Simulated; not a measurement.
# GeLuPd2, a composed functional: a self-consistent calculation at fixed positions

Program: an electronic-structure code (development build), plane waves with its own PAW datasets. The cell is a known structure type with other elements put in, then strained and with its atoms displaced. It was generated, and needn't be a real material.

## Input

Lengths are in Å, energies in eV and positions fractional. Keys for the starting density, mixing and convergence are left out.

```yaml
crystal:
  lattice:
    - [-0.014002, 3.086543, 3.086618]
    - [3.201515, -0.064436, 3.137052]
    - [3.151634, 3.087095, -0.014554]
  atoms:
    - { symbol: Ge, position: [0.477769, 0.510199, 0.5213] }
    - { symbol: Lu, position: [0.985748, 0.979926, 0.998597] }
    - { symbol: Pd, position: [0.255201, 0.279429, 0.213019] }
    - { symbol: Pd, position: [0.722868, 0.758817, 0.75688] }
kpoints:
  mp_grid: { grid: [5, 5, 5], shift: [0.0, 0.0, 0.0] }
magnetization:
  spin_polarized: false
scf:
  occupations: { method: fermi_dirac }
  lower_state_search: "off"
hamiltonian:
  pseudopotentials: { kind: paw }
  xc: { exchange: r2scan, correlation: pbesol }
basis:
  ecutwfc: 500
```

## Result

- Free energy: -33054.1573 eV per cell, -8263.5393 eV per atom (its zero depends on the PAW datasets)
- Energy extrapolated to zero smearing: -33054.1298 eV per cell
- Valence electrons: 75
- k-points at the start of the run: 63
- Spin: not polarised

Electrons near each atom are the smooth valence density's integral over a sphere (radii in Å: Ge 1.40, Lu 1.40, Pd 1.40). The spheres may overlap, only waves up to 11 Å⁻¹ are summed, and the values aren't ionic charges.

| Atom | Electrons |
|---|---|
| Ge 1 | 13.23 |
| Lu 2 | 23.30 |
| Pd 3 | 17.61 |
| Pd 4 | 17.60 |

Long-wave Fourier components of the smooth valence density, as its integral over the cell times exp(-iG·r), in electrons:

| h k l | d, Å | Re | Im |
|---|---|---|---|
| 0 1 0 | 3.689 | 6.51 | 3.33 |
| 0 0 1 | 3.613 | 12.0 | 1.93 |
| 1 0 0 | 3.611 | 5.62 | 0.03 |
| 1 1 1 | 3.589 | 8.56 | 4.87 |
| 0 1 1 | 3.183 | 3.05 | 1.05 |
| 1 1 0 | 3.119 | 3.31 | 5.77 |
| 1 0 1 | 3.118 | 3.63 | -2.16 |
| 1 -1 0 | 2.250 | 38.9 | 4.39 |
| 1 2 1 | 2.240 | 38.2 | 2.48 |
| 0 1 -1 | 2.228 | 38.2 | -1.46 |
| 1 0 -1 | 2.215 | 38.0 | 2.79 |
| 1 1 2 | 2.205 | 37.9 | 4.03 |
| 2 1 1 | 2.183 | 37.3 | 6.70 |
| 0 2 1 | 1.933 | 4.71 | 4.96 |

This state isn't known to be the ground state.
